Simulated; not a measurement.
# Sn4Ni4Sc4, PBE: a self-consistent calculation at fixed positions

Program: an electronic-structure code (development build), plane waves with its own PAW datasets. The cell is strained, with displaced atoms. It was generated, and needn't be a real material.

## Input

Lengths are in Å, energies in eV and positions fractional. Keys for the starting density, mixing and convergence are left out.

```yaml
crystal:
  lattice:
    - [6.645721, 0.169293, 0.000503]
    - [0.110724, 4.44614, -0.062339]
    - [0.000572, -0.108421, 7.517364]
  atoms:
    - { symbol: Sn, position: [0.139668, 0.269368, 0.609366] }
    - { symbol: Sn, position: [0.292565, 0.744613, 0.102103] }
    - { symbol: Sn, position: [0.739313, 0.233881, 0.892692] }
    - { symbol: Sn, position: [0.794859, 0.789989, 0.453118] }
    - { symbol: Ni, position: [0.803842, 0.211919, 0.595382] }
    - { symbol: Ni, position: [0.682253, 0.74742, 0.055083] }
    - { symbol: Ni, position: [0.321693, 0.273713, 0.908976] }
    - { symbol: Ni, position: [0.129638, 0.698039, 0.406065] }
    - { symbol: Sc, position: [0.519895, 0.260508, 0.307711] }
    - { symbol: Sc, position: [0.994257, 0.751716, 0.761269] }
    - { symbol: Sc, position: [0.048672, 0.242546, 0.172727] }
    - { symbol: Sc, position: [0.429846, 0.804304, 0.739641] }
kpoints:
  mp_grid: { grid: [3, 4, 3], shift: [0.0, 0.5, 0.0] }
magnetization:
  spin_polarized: false
scf:
  occupations: { method: fermi_dirac }
  lower_state_search: "off"
hamiltonian:
  pseudopotentials: { kind: paw }
  xc: pbe
basis:
  ecutwfc: 420
```

## Result

- Free energy: -56001.2604 eV per cell, -4666.7717 eV per atom (its zero depends on the PAW datasets)
- Energy extrapolated to zero smearing: -56001.1348 eV per cell
- Valence electrons: 172
- k-points at the start of the run: 18
- Spin: not polarised

Electrons near each atom are the smooth valence density's integral over a sphere (radii in Å: Sn 1.40, Ni 1.38, Sc 1.40). The spheres may overlap, only waves up to 11 Å⁻¹ are summed, and the values aren't ionic charges.

| Atom | Electrons |
|---|---|
| Sn 1 | 12.74 |
| Sn 2 | 12.61 |
| Sn 3 | 12.61 |
| Sn 4 | 12.79 |
| Ni 5 | 18.42 |
| Ni 6 | 17.55 |
| Ni 7 | 17.76 |
| Ni 8 | 17.90 |
| Sc 9 | 9.40 |
| Sc 10 | 9.87 |
| Sc 11 | 9.57 |
| Sc 12 | 9.58 |

Long-wave Fourier components of the smooth valence density, as its integral over the cell times exp(-iG·r), in electrons:

| h k l | d, Å | Re | Im |
|---|---|---|---|
| 0 0 1 | 7.515 | 1.46 | 10.0 |
| 1 0 0 | 6.639 | 10.7 | 1.18 |
| 1 0 1 | 4.979 | -34.4 | -4.31 |
| 1 0 -1 | 4.973 | -24.2 | -7.96 |
| 0 1 0 | 4.441 | 0.87 | -0.74 |
| 0 1 -1 | 3.872 | -23.8 | -6.02 |
| 1 1 0 | 3.780 | -1.47 | 13.1 |
| 0 1 1 | 3.776 | 20.1 | 5.47 |
| 0 0 2 | 3.758 | 19.0 | -1.16 |
| 1 -1 0 | 3.608 | -3.40 | 10.6 |
| 1 1 -1 | 3.409 | -17.8 | -15.1 |
| 1 1 1 | 3.345 | -9.93 | -13.1 |
| 2 0 0 | 3.320 | -32.5 | -5.39 |
| 1 -1 1 | 3.283 | 14.3 | 0.56 |

This state isn't known to be the ground state.
